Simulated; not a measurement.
# CoB7P8, PBEsol +U: a self-consistent calculation at fixed positions

Program: an electronic-structure code (development build), plane waves with its own PAW datasets. The cell is a crystal's, with a point defect. It was generated, and needn't be a real material.

## Input

Lengths are in Å, energies in eV and positions fractional. Keys for the starting density, mixing and convergence are left out.

```yaml
crystal:
  lattice:
    - [0.0, 4.58274419, 4.58274419]
    - [4.58274419, 0.0, 4.58274419]
    - [4.58274419, 4.58274419, 0.0]
  atoms:
    - { symbol: Co, position: [0.0, 0.0, 0.0], spin: 4.0 }
    - { symbol: B, position: [0.0, 0.0, 0.5] }
    - { symbol: B, position: [0.0, 0.5, 0.0] }
    - { symbol: B, position: [0.0, 0.5, 0.5] }
    - { symbol: B, position: [0.5, 0.0, 0.0] }
    - { symbol: B, position: [0.5, 0.0, 0.5] }
    - { symbol: B, position: [0.5, 0.5, 0.0] }
    - { symbol: B, position: [0.5, 0.5, 0.5] }
    - { symbol: P, position: [0.125, 0.125, 0.125] }
    - { symbol: P, position: [0.125, 0.125, 0.625] }
    - { symbol: P, position: [0.125, 0.625, 0.125] }
    - { symbol: P, position: [0.125, 0.625, 0.625] }
    - { symbol: P, position: [0.625, 0.125, 0.125] }
    - { symbol: P, position: [0.625, 0.125, 0.625] }
    - { symbol: P, position: [0.625, 0.625, 0.125] }
    - { symbol: P, position: [0.625, 0.625, 0.625] }
kpoints:
  mp_grid: { grid: [4, 4, 4], shift: [0.0, 0.0, 0.0] }
magnetization:
  spin_polarized: true
scf:
  occupations: { method: fermi_dirac, width: 0.08 }
hamiltonian:
  pseudopotentials: { kind: paw }
  xc: pbesol
  hubbard:
    projectors: all-electron-ortho-atomic
    sites: [{ species: Co, l: d, u_eff: 2.13 }]
basis:
  ecutwfc: 420
```

## Result

- Free energy: -12085.1673 eV per cell, -755.3230 eV per atom (its zero depends on the PAW datasets)
- Energy extrapolated to zero smearing: -12085.1406 eV per cell
- Valence electrons: 78
- k-points at the start of the run: 8
- Spin: collinear, with every site's spin moment under 0.01 μB

Electrons near each atom are the smooth valence density's integral over a sphere (radii in Å: Co 1.39, B 1.15, P 1.39). The spheres may overlap, only waves up to 11 Å⁻¹ are summed, and the values aren't ionic charges.

| Atom | Electrons |
|---|---|
| Co 1 | 18.25 |
| B 2 | 3.18 |
| B 3 | 3.18 |
| B 4 | 3.18 |
| B 5 | 3.18 |
| B 6 | 3.18 |
| B 7 | 3.18 |
| B 8 | 3.22 |
| P 9 | 5.37 |
| P 10 | 5.37 |
| P 11 | 5.37 |
| P 12 | 5.12 |
| P 13 | 5.37 |
| P 14 | 5.12 |
| P 15 | 5.12 |
| P 16 | 5.12 |

Eigenvalues of the Hubbard occupation matrices (spin up; spin down):

- Co 1 3d: 0.76 0.76 0.76 0.91 0.91; 0.76 0.76 0.76 0.91 0.91

Long-wave Fourier components of the smooth valence density, as its integral over the cell times exp(-iG·r), in electrons:

| h k l | d, Å | Re | Im |
|---|---|---|---|
| 0 0 1 | 5.292 | 13.0 | -0.02 |
| 0 1 0 | 5.292 | 13.0 | -0.02 |
| 1 0 0 | 5.292 | 13.0 | -0.02 |
| 1 1 1 | 5.292 | 13.0 | 0.02 |
| 0 1 1 | 4.583 | 12.7 | 0.00 |
| 1 0 1 | 4.583 | 12.7 | 0.00 |
| 1 1 0 | 4.583 | 12.7 | 0.00 |
| 0 1 -1 | 3.240 | 11.6 | 0.00 |
| 1 0 -1 | 3.240 | 11.6 | 0.00 |
| 1 1 2 | 3.240 | 11.6 | 0.00 |
| 1 2 1 | 3.240 | 11.6 | 0.00 |
| 1 -1 0 | 3.240 | 11.6 | 0.00 |
| 2 1 1 | 3.240 | 11.6 | 0.00 |
| 0 1 2 | 2.764 | 10.9 | 0.03 |

This state isn't known to be the ground state.
